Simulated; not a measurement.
# Sc2Ru4, PBE: a self-consistent calculation at fixed positions

Program: an electronic-structure code (development build), plane waves with its own PAW datasets. The cell is a known structure type with other elements put in, then strained and with its atoms displaced. It was generated, and needn't be a real material.

## Input

Lengths are in Å, energies in eV and positions fractional. Keys for the starting density, mixing and convergence are left out.

```yaml
crystal:
  lattice:
    - [0.04555, 3.456129, 3.524974]
    - [3.70601, 0.008445, 3.562079]
    - [3.712089, 3.499313, 0.002366]
  atoms:
    - { symbol: Sc, position: [0.94069, 0.004528, 0.044417] }
    - { symbol: Sc, position: [0.291215, 0.247615, 0.249321] }
    - { symbol: Ru, position: [0.687961, 0.591876, 0.662544] }
    - { symbol: Ru, position: [0.135738, 0.65203, 0.625342] }
    - { symbol: Ru, position: [0.613933, 0.604951, 0.135899] }
    - { symbol: Ru, position: [0.669343, 0.075378, 0.627005] }
kpoints:
  mp_grid: { grid: [5, 5, 4], shift: [0.5, 0.5, 0.5] }
magnetization:
  spin_polarized: false
scf:
  occupations: { method: fermi_dirac }
  lower_state_search: "off"
hamiltonian:
  pseudopotentials: { kind: paw }
  xc: pbe
basis:
  ecutwfc: 420
```

## Result

- Free energy: -27785.8579 eV per cell, -4630.9763 eV per atom (its zero depends on the PAW datasets)
- Energy extrapolated to zero smearing: -27785.7712 eV per cell
- Valence electrons: 86
- k-points at the start of the run: 50
- Spin: not polarised

Electrons near each atom are the smooth valence density's integral over a sphere (radii in Å: Sc 1.40, Ru 1.40). The spheres may overlap, only waves up to 11 Å⁻¹ are summed, and the values aren't ionic charges.

| Atom | Electrons |
|---|---|
| Sc 1 | 9.88 |
| Sc 2 | 9.79 |
| Ru 3 | 15.87 |
| Ru 4 | 15.79 |
| Ru 5 | 15.72 |
| Ru 6 | 15.81 |

Long-wave Fourier components of the smooth valence density, as its integral over the cell times exp(-iG·r), in electrons:

| h k l | d, Å | Re | Im |
|---|---|---|---|
| 1 1 1 | 4.136 | -4.94 | -12.1 |
| 0 0 1 | 4.134 | -7.65 | 8.27 |
| 0 1 0 | 4.124 | -7.84 | 10.2 |
| 1 0 0 | 4.067 | -6.19 | 15.7 |
| 0 1 1 | 3.686 | -6.63 | -2.74 |
| 1 1 0 | 3.542 | 2.12 | 4.24 |
| 1 0 1 | 3.473 | -8.65 | 5.01 |
| 1 2 1 | 2.568 | 10.4 | -3.16 |
| 1 1 2 | 2.546 | 12.0 | 0.30 |
| 1 0 -1 | 2.540 | 9.14 | -2.15 |
| 1 -1 0 | 2.510 | 9.96 | -0.66 |
| 0 1 -1 | 2.492 | 10.0 | -0.68 |
| 2 1 1 | 2.467 | 11.7 | 7.38 |
| 1 2 2 | 2.216 | 14.8 | -12.6 |

This state isn't known to be the ground state.
